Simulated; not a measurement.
# Tl8Rb2Au2, a composed functional: a self-consistent calculation at fixed positions

Program: an electronic-structure code (development build), plane waves with its own PAW datasets. The cell is a known structure type with other elements put in, then strained and with its atoms displaced. It was generated, and needn't be a real material.

## Input

Lengths are in Å, energies in eV and positions fractional. Keys for the starting density, mixing and convergence are left out.

```yaml
crystal:
  lattice:
    - [-0.115312, 6.155137, 0.061157]
    - [1.447259, -3.040555, 6.313468]
    - [9.95836, -0.190689, 0.026494]
  atoms:
    - { symbol: Tl, position: [0.326174, 0.043109, 0.141136] }
    - { symbol: Tl, position: [0.780819, 0.965802, 0.354483] }
    - { symbol: Tl, position: [0.710826, 0.964687, 0.855846] }
    - { symbol: Tl, position: [0.204187, 0.032761, 0.646797] }
    - { symbol: Rb, position: [0.71853, 0.499634, 0.74522] }
    - { symbol: Rb, position: [0.276108, 0.511983, 0.244402] }
    - { symbol: Tl, position: [0.165709, 0.366129, 0.941352] }
    - { symbol: Tl, position: [0.289927, 0.615564, 0.570561] }
    - { symbol: Tl, position: [0.826546, 0.630324, 0.069488] }
    - { symbol: Tl, position: [0.691546, 0.373503, 0.43418] }
    - { symbol: Au, position: [0.996326, 0.010831, 0.998074] }
    - { symbol: Au, position: [0.517734, 0.016348, 0.503462] }
kpoints:
  mp_grid: { grid: [3, 3, 2], shift: [0.5, 0.5, 0.0] }
magnetization:
  spin_polarized: false
scf:
  occupations: { method: fermi_dirac }
  lower_state_search: "off"
hamiltonian:
  pseudopotentials: { kind: paw }
  xc: { exchange: r2scan, correlation: pbesol }
basis:
  ecutwfc: 500
```

## Result

- Free energy: -124698.4346 eV per cell, -10391.5362 eV per atom (its zero depends on the PAW datasets)
- Energy extrapolated to zero smearing: -124698.3597 eV per cell
- Valence electrons: 160
- k-points at the start of the run: 10
- Spin: not polarised

Electrons near each atom are the smooth valence density's integral over a sphere (radii in Å: Tl 1.40, Rb 1.40, Au 1.40). The spheres may overlap, only waves up to 11 Å⁻¹ are summed, and the values aren't ionic charges.

| Atom | Electrons |
|---|---|
| Tl 1 | 11.41 |
| Tl 2 | 11.38 |
| Tl 3 | 11.68 |
| Tl 4 | 11.33 |
| Rb 5 | 7.50 |
| Rb 6 | 7.51 |
| Tl 7 | 11.59 |
| Tl 8 | 11.34 |
| Tl 9 | 11.43 |
| Tl 10 | 11.54 |
| Au 11 | 18.88 |
| Au 12 | 18.46 |

Long-wave Fourier components of the smooth valence density, as its integral over the cell times exp(-iG·r), in electrons:

| h k l | d, Å | Re | Im |
|---|---|---|---|
| 0 0 1 | 9.716 | 0.73 | 0.38 |
| 0 1 0 | 6.339 | 31.3 | -3.48 |
| 0 1 1 | 5.931 | 1.18 | 1.31 |
| 1 0 0 | 5.578 | -0.94 | 3.15 |
| 1 -1 0 | 5.491 | 6.06 | 2.23 |
| 1 -1 -1 | 5.073 | 42.5 | 0.09 |
| 1 0 1 | 4.964 | 41.8 | 0.83 |
| 0 0 2 | 4.858 | 35.8 | -2.50 |
| 0 1 -1 | 4.849 | 0.83 | -0.50 |
| 1 0 -1 | 4.721 | 34.6 | -3.67 |
| 1 -1 1 | 4.533 | 33.5 | 3.86 |
| 0 1 2 | 4.337 | 26.1 | -2.51 |
| 1 -1 -2 | 3.901 | 27.5 | -0.42 |
| 1 0 2 | 3.773 | -28.1 | 2.48 |

This state isn't known to be the ground state.
